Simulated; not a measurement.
# Rb2KF6V, r2SCAN: a self-consistent calculation at fixed positions

Program: an electronic-structure code (development build), plane waves with its own PAW datasets. The cell is a slab in vacuum. It was generated, and needn't be a real material.

## Input

Lengths are in Å, energies in eV and positions fractional. Keys for the starting density, mixing and convergence are left out.

```yaml
crystal:
  lattice:
    - [6.417128, 0.0, 0.0]
    - [3.734374, -10.514353, 0.0]
    - [0.0, 0.0, 19.34016182]
  atoms:
    - { symbol: Rb, position: [0.347493, 0.895241, 0.47369379] }
    - { symbol: Rb, position: [0.977281, 0.619432, 0.55355296] }
    - { symbol: K, position: [0.499117, 0.536416, 0.43949994] }
    - { symbol: F, position: [0.298685, 0.392848, 0.47528084] }
    - { symbol: F, position: [0.436793, 0.140273, 0.55225376] }
    - { symbol: F, position: [0.016023, 0.142492, 0.5489311] }
    - { symbol: F, position: [0.854204, 0.39334, 0.47154265] }
    - { symbol: F, position: [0.824526, 0.891522, 0.46375057] }
    - { symbol: F, position: [0.460651, 0.629081, 0.56050006] }
    - { symbol: V, position: [0.141494, 0.270398, 0.5172954] }
kpoints:
  mp_grid: { grid: [3, 2, 1], shift: [0.5, 0.5, 0.0] }
magnetization:
  spin_polarized: true
scf:
  occupations: { method: fermi_dirac }
hamiltonian:
  pseudopotentials: { kind: paw }
  xc: r2scan
efield:
  axis: 3
  dipole_correction: true
basis:
  ecutwfc: 500
```

## Result

- Free energy: -15880.3823 eV per cell, -1588.0382 eV per atom (its zero depends on the PAW datasets)
- Energy extrapolated to zero smearing: -15880.3527 eV per cell
- Valence electrons: 82
- k-points at the start of the run: 3
- Spin: collinear
- Total spin moment of the cell: about 2.1 μB

Electrons near each atom are the smooth valence density's integral over a sphere (radii in Å: Rb 1.40, K 1.40, F 0.96, V 1.40). The spheres may overlap, only waves up to 11 Å⁻¹ are summed, and the values aren't ionic charges. The spin moments are the program's own, from other spheres that don't overlap.

| Atom | Electrons | Spin moment, μB |
|---|---|---|
| Rb 1 | 7.42 | 0.00 |
| Rb 2 | 7.42 | 0.00 |
| K 3 | 7.87 | 0.00 |
| F 4 | 6.69 | -0.02 |
| F 5 | 6.62 | -0.04 |
| F 6 | 6.65 | -0.03 |
| F 7 | 6.69 | -0.01 |
| F 8 | 6.63 | -0.01 |
| F 9 | 6.67 | 0.00 |
| V 10 | 11.76 | 1.58 |

Long-wave Fourier components of the smooth valence density, as its integral over the cell times exp(-iG·r), in electrons:

| h k l | d, Å | Re | Im |
|---|---|---|---|
| 0 0 1 | 19.340 | -78.2 | 2.79 |
| 0 1 0 | 10.514 | -10.4 | -9.67 |
| 0 0 2 | 9.670 | 67.6 | -4.91 |
| 0 1 1 | 9.238 | 11.6 | 11.2 |
| 0 1 -1 | 9.238 | 7.60 | 8.56 |
| 0 1 2 | 7.118 | -11.3 | -13.0 |
| 0 1 -2 | 7.118 | -3.49 | -7.95 |
| 0 0 3 | 6.447 | -52.3 | 5.87 |
| 1 1 0 | 6.218 | -7.68 | -10.1 |
| 1 0 0 | 6.047 | 1.26 | -12.9 |
| 1 1 1 | 5.920 | 9.01 | 6.38 |
| 1 1 -1 | 5.920 | 6.87 | 13.2 |
| 1 0 1 | 5.771 | 0.96 | 15.1 |
| 1 0 -1 | 5.771 | -4.52 | 10.0 |

This state isn't known to be the ground state.
